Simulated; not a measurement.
# Al11Mn4, a composed functional: a self-consistent calculation at fixed positions

Program: an electronic-structure code (development build), plane waves with its own PAW datasets. The cell is a slab in vacuum. It was generated, and needn't be a real material.

## Input

Lengths are in Å, energies in eV and positions fractional. Keys for the starting density, mixing and convergence are left out.

```yaml
crystal:
  lattice:
    - [9.076493, 0.0, 0.0]
    - [0.3434, 4.937609, 0.0]
    - [0.0, 0.0, 12.552874]
  atoms:
    - { symbol: Al, position: [0.263409, 0.027489, 0.311861] }
    - { symbol: Al, position: [0.584282, 0.775003, 0.133908] }
    - { symbol: Al, position: [0.976494, 0.987927, 0.024497] }
    - { symbol: Al, position: [0.002283, 0.327673, 0.387514] }
    - { symbol: Al, position: [0.85824, 0.470723, 0.060967] }
    - { symbol: Mn, position: [0.27953, 0.532712, 0.358123] }
    - { symbol: Mn, position: [0.588351, 0.266339, 0.07212] }
    - { symbol: Al, position: [0.287102, 0.026844, 0.087716] }
    - { symbol: Al, position: [0.561252, 0.797658, 0.344436] }
    - { symbol: Al, position: [0.054452, 0.73454, 0.237543] }
    - { symbol: Al, position: [0.798468, 0.067752, 0.207047] }
    - { symbol: Mn, position: [0.074083, 0.272677, 0.170197] }
    - { symbol: Mn, position: [0.785077, 0.55108, 0.267392] }
    - { symbol: Al, position: [0.33788, 0.501038, 0.15913] }
    - { symbol: Al, position: [0.523845, 0.301855, 0.290574] }
kpoints:
  mp_grid: { grid: [2, 4, 1], shift: [0.0, 0.5, 0.0] }
magnetization:
  spin_polarized: false
scf:
  occupations: { method: fermi_dirac }
  lower_state_search: "off"
hamiltonian:
  pseudopotentials: { kind: paw }
  xc: { exchange: { rpw86: 0.31, rpbe: 0.69 }, correlation: lyp }
basis:
  ecutwfc: 420
```

## Result

- Free energy: -21612.7555 eV per cell, -1440.8504 eV per atom (its zero depends on the PAW datasets)
- Energy extrapolated to zero smearing: -21612.4377 eV per cell
- Valence electrons: 93
- k-points at the start of the run: 4
- Spin: not polarised

Electrons near each atom are the smooth valence density's integral over a sphere (radii in Å: Al 1.40, Mn 1.40). The spheres may overlap, only waves up to 11 Å⁻¹ are summed, and the values aren't ionic charges.

| Atom | Electrons |
|---|---|
| Al 1 | 2.18 |
| Al 2 | 2.17 |
| Al 3 | 1.96 |
| Al 4 | 1.84 |
| Al 5 | 2.07 |
| Mn 6 | 14.41 |
| Mn 7 | 14.28 |
| Al 8 | 2.05 |
| Al 9 | 2.10 |
| Al 10 | 2.20 |
| Al 11 | 2.20 |
| Mn 12 | 14.67 |
| Mn 13 | 14.52 |
| Al 14 | 2.26 |
| Al 15 | 2.24 |

Long-wave Fourier components of the smooth valence density, as the integral over the cell of the density times exp(-iG·r), in electrons:

| h k l | d, Å | Re | Im |
|---|---|---|---|
| 0 0 1 | 12.553 | 15.9 | -67.1 |
| 1 0 0 | 9.055 | 1.76 | 0.43 |
| 1 0 1 | 7.343 | -2.17 | 6.32 |
| 1 0 -1 | 7.343 | -1.37 | 16.5 |
| 0 0 2 | 6.276 | -19.8 | -8.99 |
| 1 0 2 | 5.158 | -1.61 | -4.12 |
| 1 0 -2 | 5.158 | -22.8 | 1.35 |
| 0 1 0 | 4.938 | -25.9 | -18.6 |
| 0 1 1 | 4.595 | -2.30 | 4.33 |
| 0 1 -1 | 4.595 | 18.0 | -40.7 |
| 2 0 0 | 4.527 | -7.98 | -10.3 |
| 1 1 0 | 4.467 | -1.33 | -1.72 |
| 2 0 1 | 4.259 | 10.5 | -5.30 |
| 2 0 -1 | 4.259 | 20.5 | -25.6 |

This state isn't known to be the ground state. Spin polarisation was switched off, and a magnetic state may lie much lower.
